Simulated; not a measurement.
# Ca2Ti2O6, PBE: a self-consistent calculation at fixed positions

Program: an electronic-structure code (development build), plane waves with its own PAW datasets. The cell is a slab in vacuum. It was generated, and needn't be a real material.

## Input

Lengths are in Å, energies in eV and positions fractional. Keys for the starting density, mixing and convergence are left out.

```yaml
crystal:
  lattice:
    - [3.806981, 0.0, 0.0]
    - [-0.062682, -3.816453, 0.0]
    - [0.0, 0.0, 22.60852543]
  atoms:
    - { symbol: Ca, position: [0.984333, 0.992105, 0.37596437] }
    - { symbol: Ca, position: [0.974304, 0.039746, 0.54172691] }
    - { symbol: Ti, position: [0.477515, 0.526526, 0.46074345], spin: 1.0 }
    - { symbol: Ti, position: [0.462132, 0.528978, 0.62167355], spin: 1.0 }
    - { symbol: O, position: [0.495569, 0.012886, 0.46286214] }
    - { symbol: O, position: [0.459005, 0.023709, 0.62403563] }
    - { symbol: O, position: [0.988125, 0.491737, 0.4610798] }
    - { symbol: O, position: [0.964222, 0.516383, 0.61927026] }
    - { symbol: O, position: [0.499374, 0.486781, 0.38187101] }
    - { symbol: O, position: [0.460132, 0.508037, 0.54361754] }
kpoints:
  mp_grid: { grid: [5, 5, 1], shift: [0.5, 0.5, 0.0] }
magnetization:
  spin_polarized: true
scf:
  occupations: { method: fermi_dirac, width: 0.0374 }
hamiltonian:
  pseudopotentials: { kind: paw }
  xc: pbe
efield:
  axis: 3
  dipole_correction: true
basis:
  ecutwfc: 420
```

## Result

- Free energy: -12050.6980 eV per cell, -1205.0698 eV per atom (its zero depends on the PAW datasets)
- Energy extrapolated to zero smearing: -12050.6944 eV per cell
- Valence electrons: 80
- k-points at the start of the run: 13
- Spin: collinear, with every site's spin moment under 0.01 μB

Electrons near each atom are the smooth valence density's integral over a sphere (radii in Å: Ca 1.40, Ti 1.40, O 0.95). The spheres may overlap, only waves up to 11 Å⁻¹ are summed, and the values aren't ionic charges.

| Atom | Electrons |
|---|---|
| Ca 1 | 8.32 |
| Ca 2 | 8.46 |
| Ti 3 | 12.89 |
| Ti 4 | 12.42 |
| O 5 | 5.78 |
| O 6 | 5.72 |
| O 7 | 5.79 |
| O 8 | 5.74 |
| O 9 | 5.68 |
| O 10 | 5.85 |

Long-wave Fourier components of the smooth valence density, as its integral over the cell times exp(-iG·r), in electrons:

| h k l | d, Å | Re | Im |
|---|---|---|---|
| 0 0 1 | 22.608 | -67.0 | 4.02 |
| 0 0 2 | 11.304 | 35.5 | -4.89 |
| 0 0 3 | 7.536 | -2.47 | 1.37 |
| 0 0 4 | 5.652 | -16.3 | 5.02 |
| 0 0 5 | 4.522 | 15.7 | -11.0 |
| 0 1 0 | 3.817 | -13.7 | 0.49 |
| 1 0 0 | 3.807 | -13.4 | -2.63 |
| 0 0 6 | 3.768 | -2.19 | 13.5 |
| 0 1 1 | 3.763 | 11.4 | -4.33 |
| 0 1 -1 | 3.763 | 12.2 | 3.94 |
| 1 0 1 | 3.754 | 13.0 | -2.09 |
| 1 0 -1 | 3.754 | 9.53 | 6.40 |
| 0 1 2 | 3.616 | -6.56 | 4.29 |
| 0 1 -2 | 3.616 | -7.20 | -5.26 |

This state isn't known to be the ground state.
